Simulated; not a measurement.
# Cu2Cr4Se8, PBE: a self-consistent calculation at fixed positions

Program: an electronic-structure code (development build), plane waves with its own PAW datasets. The cell is strained, with displaced atoms. It was generated, and needn't be a real material.

## Input

Lengths are in Å, energies in eV and positions fractional. Keys for the starting density, mixing and convergence are left out.

```yaml
crystal:
  lattice:
    - [-0.249896, 5.12756, 5.084106]
    - [5.131961, -0.340726, 5.174936]
    - [5.041352, 5.127781, -0.250117]
  atoms:
    - { symbol: Cu, position: [0.124623, 0.147879, 0.133386] }
    - { symbol: Cu, position: [0.871071, 0.887885, 0.885416] }
    - { symbol: Cr, position: [0.516203, 0.485616, 0.506263] }
    - { symbol: Cr, position: [0.996861, 0.493411, 0.521084] }
    - { symbol: Cr, position: [0.492587, 0.502785, 0.987404] }
    - { symbol: Cr, position: [0.511964, 0.989212, 0.499341] }
    - { symbol: Se, position: [0.286997, 0.260116, 0.215205] }
    - { symbol: Se, position: [0.271656, 0.751885, 0.722999] }
    - { symbol: Se, position: [0.248684, 0.26669, 0.708551] }
    - { symbol: Se, position: [0.769663, 0.269589, 0.731574] }
    - { symbol: Se, position: [0.757693, 0.243056, 0.251966] }
    - { symbol: Se, position: [0.753673, 0.735188, 0.73321] }
    - { symbol: Se, position: [0.264557, 0.719068, 0.25227] }
    - { symbol: Se, position: [0.747502, 0.753817, 0.258562] }
kpoints:
  mp_grid: { grid: [3, 3, 3], shift: [0.5, 0.5, 0.5] }
magnetization:
  spin_polarized: false
scf:
  occupations: { method: fermi_dirac }
  lower_state_search: "off"
hamiltonian:
  pseudopotentials: { kind: paw }
  xc: pbe
basis:
  ecutwfc: 420
```

## Result

- Free energy: -70515.1329 eV per cell, -5036.7952 eV per atom (its zero depends on the PAW datasets)
- Energy extrapolated to zero smearing: -70514.7428 eV per cell
- Valence electrons: 222
- k-points at the start of the run: 14
- Spin: not polarised

Electrons near each atom are the smooth valence density's integral over a sphere (radii in Å: Cu 1.40, Cr 1.40, Se 1.40). The spheres may overlap, only waves up to 11 Å⁻¹ are summed, and the values aren't ionic charges.

| Atom | Electrons |
|---|---|
| Cu 1 | 18.89 |
| Cu 2 | 18.63 |
| Cr 3 | 13.21 |
| Cr 4 | 13.42 |
| Cr 5 | 13.28 |
| Cr 6 | 13.24 |
| Se 7 | 15.31 |
| Se 8 | 15.07 |
| Se 9 | 15.11 |
| Se 10 | 15.14 |
| Se 11 | 15.06 |
| Se 12 | 15.11 |
| Se 13 | 14.99 |
| Se 14 | 15.07 |

Long-wave Fourier components of the smooth valence density, as its integral over the cell times exp(-iG·r), in electrons:

| h k l | d, Å | Re | Im |
|---|---|---|---|
| 0 1 0 | 6.261 | -8.16 | -3.39 |
| 1 0 0 | 6.124 | -4.06 | 2.65 |
| 0 0 1 | 6.121 | -7.14 | 1.04 |
| 1 1 1 | 5.744 | 8.54 | 5.32 |
| 1 0 1 | 5.281 | -0.57 | 0.71 |
| 1 1 0 | 5.244 | -1.39 | 0.19 |
| 0 1 1 | 5.201 | -0.70 | -5.97 |
| 0 1 -1 | 3.850 | 32.3 | 1.19 |
| 1 -1 0 | 3.835 | 31.7 | 9.01 |
| 1 0 -1 | 3.757 | 30.8 | -4.94 |
| 1 2 1 | 3.632 | -31.4 | 10.6 |
| 2 1 1 | 3.604 | -31.0 | -0.89 |
| 1 1 2 | 3.589 | -31.9 | 15.8 |
| 1 -1 1 | 3.289 | 44.4 | 0.96 |

This state isn't known to be the ground state.
